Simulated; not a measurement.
# BaIrO3, PBE: a self-consistent calculation at fixed positions

Program: an electronic-structure code (development build), plane waves with its own PAW datasets. The cell is strained, with displaced atoms. It was generated, and needn't be a real material.

## Input

Lengths are in Å, energies in eV and positions fractional. Keys for the starting density, mixing and convergence are left out.

```yaml
crystal:
  lattice:
    - [4.199544, -0.003593, -0.00342]
    - [-0.003593, 4.203328, 0.001831]
    - [-0.00342, 0.001831, 4.187935]
  atoms:
    - { symbol: Ba, position: [0.490722, 0.50381, 0.494921] }
    - { symbol: Ir, position: [0.018564, 0.010566, 0.002885] }
    - { symbol: O, position: [0.994997, 0.503196, 0.995412] }
    - { symbol: O, position: [0.502733, 0.993538, 0.001001] }
    - { symbol: O, position: [0.00166, 0.00437, 0.499798] }
kpoints:
  mp_grid: { grid: [4, 4, 4], shift: [0.0, 0.5, 0.0] }
magnetization:
  spin_polarized: false
scf:
  occupations: { method: gaussian, width: 0.0556 }
  lower_state_search: "off"
hamiltonian:
  pseudopotentials: { kind: paw }
  xc: pbe
basis:
  ecutwfc: 420
```

## Result

- Free energy: -19586.8035 eV per cell, -3917.3607 eV per atom (its zero depends on the PAW datasets)
- Energy extrapolated to zero smearing: -19586.7956 eV per cell
- Valence electrons: 45
- k-points at the start of the run: 32
- Spin: not polarised

Electrons near each atom are the smooth valence density's integral over a sphere (radii in Å: Ba 1.40, Ir 1.40, O 0.95). The spheres may overlap, only waves up to 11 Å⁻¹ are summed, and the values aren't ionic charges.

| Atom | Electrons |
|---|---|
| Ba 1 | 7.35 |
| Ir 2 | 15.89 |
| O 3 | 5.61 |
| O 4 | 5.61 |
| O 5 | 5.61 |

Long-wave Fourier components of the smooth valence density, as the integral over the cell of the density times exp(-iG·r), in electrons:

| h k l | d, Å | Re | Im |
|---|---|---|---|
| 0 1 0 | 4.203 | 12.1 | -0.52 |
| 1 0 0 | 4.199 | 12.1 | -1.57 |
| 0 0 1 | 4.188 | 12.2 | -0.29 |
| 1 -1 0 | 2.973 | 8.56 | -0.11 |
| 1 1 0 | 2.968 | 8.37 | -1.99 |
| 0 1 1 | 2.968 | 8.50 | -0.57 |
| 1 0 -1 | 2.968 | 8.50 | -0.75 |
| 0 1 -1 | 2.965 | 8.51 | -0.10 |
| 1 0 1 | 2.963 | 8.41 | -0.59 |
| 1 -1 -1 | 2.426 | -5.65 | -0.31 |
| 1 -1 1 | 2.422 | -5.63 | -0.91 |
| 1 1 -1 | 2.422 | -5.75 | -1.20 |
| 1 1 1 | 2.421 | -5.79 | -1.79 |
| 0 2 0 | 2.102 | 16.9 | -0.93 |

This state isn't known to be the ground state.
